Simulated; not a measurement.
# TeIBi, PBE: a self-consistent calculation at fixed positions

Program: an electronic-structure code (development build), plane waves with its own PAW datasets. The cell is strained, with displaced atoms. It was generated, and needn't be a real material.

## Input

Lengths are in Å, energies in eV and positions fractional. Keys for the starting density, mixing and convergence are left out.

```yaml
crystal:
  lattice:
    - [4.540894, 0.010268, 0.057704]
    - [-2.261554, 3.883018, -0.063966]
    - [0.090751, -0.063768, 6.768946]
  atoms:
    - { symbol: Te, position: [0.667512, 0.333733, 0.447557] }
    - { symbol: I, position: [0.26872, 0.648634, 0.698391] }
    - { symbol: Bi, position: [0.047707, 0.028515, 0.992669] }
kpoints:
  mp_grid: { grid: [5, 5, 3], shift: [0.0, 0.5, 0.0] }
magnetization:
  spin_polarized: false
scf:
  occupations: { method: fermi_dirac }
  lower_state_search: "off"
hamiltonian:
  pseudopotentials: { kind: paw }
  xc: pbe
basis:
  ecutwfc: 420
```

## Result

- Free energy: -26887.7508 eV per cell, -8962.5836 eV per atom (its zero depends on the PAW datasets)
- Energy extrapolated to zero smearing: -26887.7289 eV per cell
- Valence electrons: 48
- k-points at the start of the run: 38
- Spin: not polarised

Electrons near each atom are the smooth valence density's integral over a sphere (radii in Å: Te 1.40, I 1.40, Bi 1.40). The spheres may overlap, only waves up to 11 Å⁻¹ are summed, and the values aren't ionic charges.

| Atom | Electrons |
|---|---|
| Te 1 | 13.98 |
| I 2 | 14.98 |
| Bi 3 | 12.63 |

Long-wave Fourier components of the smooth valence density, as its integral over the cell times exp(-iG·r), in electrons:

| h k l | d, Å | Re | Im |
|---|---|---|---|
| 0 0 1 | 6.766 | -5.33 | 10.2 |
| 1 0 0 | 3.929 | 2.35 | -5.03 |
| 1 -1 0 | 3.912 | -4.69 | -2.69 |
| 0 1 0 | 3.888 | -3.15 | -1.83 |
| 1 -1 1 | 3.434 | 6.27 | -0.56 |
| 1 0 1 | 3.417 | 27.2 | -6.86 |
| 0 1 -1 | 3.398 | 27.0 | 8.20 |
| 0 0 2 | 3.383 | 8.10 | 0.56 |
| 1 0 -1 | 3.378 | 0.20 | -8.41 |
| 0 1 1 | 3.344 | 4.35 | -0.08 |
| 1 -1 -1 | 3.341 | 25.9 | 10.4 |
| 1 -1 2 | 2.600 | 16.4 | -9.25 |
| 1 0 2 | 2.581 | -5.60 | 9.42 |
| 0 1 -2 | 2.576 | -1.15 | -13.5 |

This state isn't known to be the ground state.
